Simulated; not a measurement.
# Pt6B2Nd2, r2SCAN: a self-consistent calculation at fixed positions

Program: an electronic-structure code (development build), plane waves with its own PAW datasets. The cell is a slab in vacuum. It was generated, and needn't be a real material.

## Input

Lengths are in Å, energies in eV and positions fractional. Keys for the starting density, mixing and convergence are left out.

```yaml
crystal:
  lattice:
    - [4.960193, 0.0, 0.0]
    - [0.061074, -3.951097, 0.0]
    - [0.0, 0.0, 22.85838232]
  atoms:
    - { symbol: Pt, position: [0.890757, 0.498617, 0.372638] }
    - { symbol: Pt, position: [0.84871, 0.512278, 0.53754963] }
    - { symbol: B, position: [0.321302, 0.500406, 0.37990162] }
    - { symbol: B, position: [0.311677, 0.524638, 0.54674877] }
    - { symbol: Pt, position: [0.4867, 0.947905, 0.37185484] }
    - { symbol: Pt, position: [0.464205, 0.038334, 0.54398533] }
    - { symbol: Pt, position: [0.470301, 0.482702, 0.461014] }
    - { symbol: Pt, position: [0.448814, 0.529981, 0.62322845] }
    - { symbol: Nd, position: [0.974205, 0.004436, 0.46183331] }
    - { symbol: Nd, position: [0.957316, 0.998366, 0.62814517] }
kpoints:
  mp_grid: { grid: [4, 5, 1], shift: [0.5, 0.0, 0.0] }
magnetization:
  spin_polarized: false
scf:
  occupations: { method: fermi_dirac, width: 0.0226 }
  lower_state_search: standard
hamiltonian:
  pseudopotentials: { kind: paw }
  xc: r2scan
efield:
  axis: 3
  dipole_correction: true
  amplitude: -0.117
basis:
  ecutwfc: 500
```

## Result

- Free energy: -90221.7148 eV per cell, -9022.1715 eV per atom (its zero depends on the PAW datasets)
- Energy extrapolated to zero smearing: -90221.6793 eV per cell
- Valence electrons: 142
- k-points at the start of the run: 10
- Spin: not polarised

Electrons near each atom are the smooth valence density's integral over a sphere (radii in Å: Pt 1.40, B 1.15, Nd 1.40). The spheres may overlap, only waves up to 11 Å⁻¹ are summed, and the values aren't ionic charges.

| Atom | Electrons |
|---|---|
| Pt 1 | 17.03 |
| Pt 2 | 17.41 |
| B 3 | 3.22 |
| B 4 | 3.59 |
| Pt 5 | 17.13 |
| Pt 6 | 17.47 |
| Pt 7 | 17.48 |
| Pt 8 | 17.30 |
| Nd 9 | 11.71 |
| Nd 10 | 11.53 |

Long-wave Fourier components of the smooth valence density, as its integral over the cell times exp(-iG·r), in electrons:

| h k l | d, Å | Re | Im |
|---|---|---|---|
| 0 0 1 | 22.858 | -117 | -2.99 |
| 0 0 2 | 11.429 | 58.3 | 2.66 |
| 0 0 3 | 7.620 | -0.22 | 1.94 |
| 0 0 4 | 5.715 | -27.9 | -8.48 |
| 1 0 0 | 4.960 | -19.7 | 9.55 |
| 1 0 1 | 4.847 | 21.0 | -9.07 |
| 1 0 -1 | 4.847 | 12.5 | -7.09 |
| 0 0 5 | 4.572 | 20.4 | 12.9 |
| 1 0 2 | 4.550 | -14.2 | 6.78 |
| 1 0 -2 | 4.550 | -4.38 | 2.47 |
| 1 0 3 | 4.157 | 2.19 | -4.49 |
| 1 0 -3 | 4.157 | 0.26 | 1.81 |
| 0 1 0 | 3.951 | -13.8 | 3.27 |
| 0 1 1 | 3.893 | 13.2 | -1.54 |

This state isn't known to be the ground state.
